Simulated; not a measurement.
# ScN, a composed functional: a self-consistent calculation at fixed positions

Program: an electronic-structure code (development build), plane waves with its own PAW datasets. The cell matches entry 1011317 of the Crystallography Open Database, at 0.991 times its volume per atom.

## Input

Lengths are in Å, energies in eV and positions fractional. Keys for the starting density, mixing and convergence are left out.

```yaml
crystal:
  lattice:
    - [0.0, 2.213234, 2.213234]
    - [2.213234, 0.0, 2.213234]
    - [2.213234, 2.213234, 0.0]
  atoms:
    - { symbol: Sc, position: [0.0, 0.0, 0.0] }
    - { symbol: "N", position: [0.5, 0.5, 0.5] }
kpoints:
  mp_grid: { grid: [7, 7, 7], shift: [0.0, 0.0, 0.0] }
magnetization:
  spin_polarized: false
scf:
  occupations: { method: fermi_dirac }
  lower_state_search: "off"
hamiltonian:
  pseudopotentials: { kind: paw }
  xc: { exchange: r2scan, correlation: pbesol }
basis:
  ecutwfc: 500
```

## Result

- Free energy: -2534.5490 eV per cell, -1267.2745 eV per atom (its zero depends on the PAW datasets)
- Energy extrapolated to zero smearing: -2534.5484 eV per cell
- Valence electrons: 16
- k-points at the start of the run: 20
- Spin: not polarised

Electrons near each atom are the smooth valence density's integral over a sphere (radii in Å: Sc 1.40, N 1.02). The spheres may overlap, only waves up to 11 Å⁻¹ are summed, and the values aren't ionic charges.

| Atom | Electrons |
|---|---|
| Sc 1 | 10.05 |
| N 2 | 5.05 |

Long-wave Fourier components of the smooth valence density, as its integral over the cell times exp(-iG·r), in electrons:

| h k l | d, Å | Re | Im |
|---|---|---|---|
| 0 0 1 | 2.556 | 2.41 | 0.00 |
| 0 1 0 | 2.556 | 2.41 | 0.00 |
| 1 0 0 | 2.556 | 2.41 | 0.00 |
| 1 1 1 | 2.556 | 2.41 | 0.00 |
| 0 1 1 | 2.213 | 7.20 | 0.00 |
| 1 0 1 | 2.213 | 7.20 | 0.00 |
| 1 1 0 | 2.213 | 7.20 | 0.00 |
| 0 1 -1 | 1.565 | 3.75 | 0.00 |
| 1 0 -1 | 1.565 | 3.75 | 0.00 |
| 1 1 2 | 1.565 | 3.75 | 0.00 |
| 1 -1 0 | 1.565 | 3.75 | 0.00 |
| 1 2 1 | 1.565 | 3.75 | 0.00 |
| 2 1 1 | 1.565 | 3.75 | 0.00 |
| 0 1 2 | 1.335 | 1.08 | 0.00 |

This state isn't known to be the ground state.
